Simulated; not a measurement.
# Nd2Ni10, PBE: a self-consistent calculation at fixed positions

Program: an electronic-structure code (development build), plane waves with its own PAW datasets. The cell is strained, with displaced atoms. It was generated, and needn't be a real material.

## Input

Lengths are in Å, energies in eV and positions fractional. Keys for the starting density, mixing and convergence are left out.

```yaml
crystal:
  lattice:
    - [2.436076, 4.255038, 0.036127]
    - [-2.522886, 4.305158, 0.067948]
    - [-0.051123, 0.096535, 8.134539]
  atoms:
    - { symbol: Nd, position: [0.007004, 0.03876, 0.983256] }
    - { symbol: Nd, position: [0.003219, 0.00894, 0.481796] }
    - { symbol: Ni, position: [0.511558, 0.503642, 0.248885] }
    - { symbol: Ni, position: [0.516455, 0.460074, 0.75846] }
    - { symbol: Ni, position: [0.510868, 0.980671, 0.251483] }
    - { symbol: Ni, position: [0.476172, 0.96698, 0.750781] }
    - { symbol: Ni, position: [0.006389, 0.49531, 0.264913] }
    - { symbol: Ni, position: [0.985988, 0.485345, 0.756916] }
    - { symbol: Ni, position: [0.346854, 0.312402, 0.994293] }
    - { symbol: Ni, position: [0.322334, 0.329002, 0.520668] }
    - { symbol: Ni, position: [0.653159, 0.691242, 0.008041] }
    - { symbol: Ni, position: [0.664767, 0.678951, 0.510196] }
kpoints:
  mp_grid: { grid: [4, 4, 3], shift: [0.5, 0.0, 0.5] }
magnetization:
  spin_polarized: false
scf:
  occupations: { method: fermi_dirac }
  lower_state_search: "off"
hamiltonian:
  pseudopotentials: { kind: paw }
  xc: pbe
basis:
  ecutwfc: 420
```

## Result

- Free energy: -73059.2439 eV per cell, -6088.2703 eV per atom (its zero depends on the PAW datasets)
- Energy extrapolated to zero smearing: -73058.5185 eV per cell
- Valence electrons: 208
- k-points at the start of the run: 24
- Spin: not polarised

Electrons near each atom are the smooth valence density's integral over a sphere (radii in Å: Nd 1.40, Ni 1.38). The spheres may overlap, only waves up to 11 Å⁻¹ are summed, and the values aren't ionic charges.

| Atom | Electrons |
|---|---|
| Nd 1 | 11.62 |
| Nd 2 | 11.55 |
| Ni 3 | 17.78 |
| Ni 4 | 17.85 |
| Ni 5 | 17.81 |
| Ni 6 | 17.86 |
| Ni 7 | 17.77 |
| Ni 8 | 17.89 |
| Ni 9 | 17.82 |
| Ni 10 | 17.75 |
| Ni 11 | 17.83 |
| Ni 12 | 17.82 |

Long-wave Fourier components of the smooth valence density, as the integral over the cell of the density times exp(-iG·r), in electrons:

| h k l | d, Å | Re | Im |
|---|---|---|---|
| 0 0 1 | 8.132 | 0.26 | 3.01 |
| 0 1 0 | 4.328 | -38.4 | -2.65 |
| 1 1 0 | 4.279 | -46.7 | -11.6 |
| 1 0 0 | 4.253 | -44.8 | 1.01 |
| 0 0 2 | 4.066 | -13.4 | 3.63 |
| 0 1 1 | 3.857 | 7.99 | -3.20 |
| 1 1 1 | 3.824 | 3.90 | -1.90 |
| 0 1 -1 | 3.785 | -3.94 | -0.99 |
| 1 0 1 | 3.771 | -1.65 | -0.62 |
| 1 0 -1 | 3.767 | -7.42 | 1.55 |
| 1 1 -1 | 3.750 | -0.07 | -0.61 |
| 0 1 2 | 2.998 | 18.7 | -0.17 |
| 1 1 2 | 2.983 | 8.39 | 7.63 |
| 1 0 2 | 2.941 | 11.7 | 4.90 |

This state isn't known to be the ground state. Spin polarisation was switched off, and a magnetic state may lie much lower.
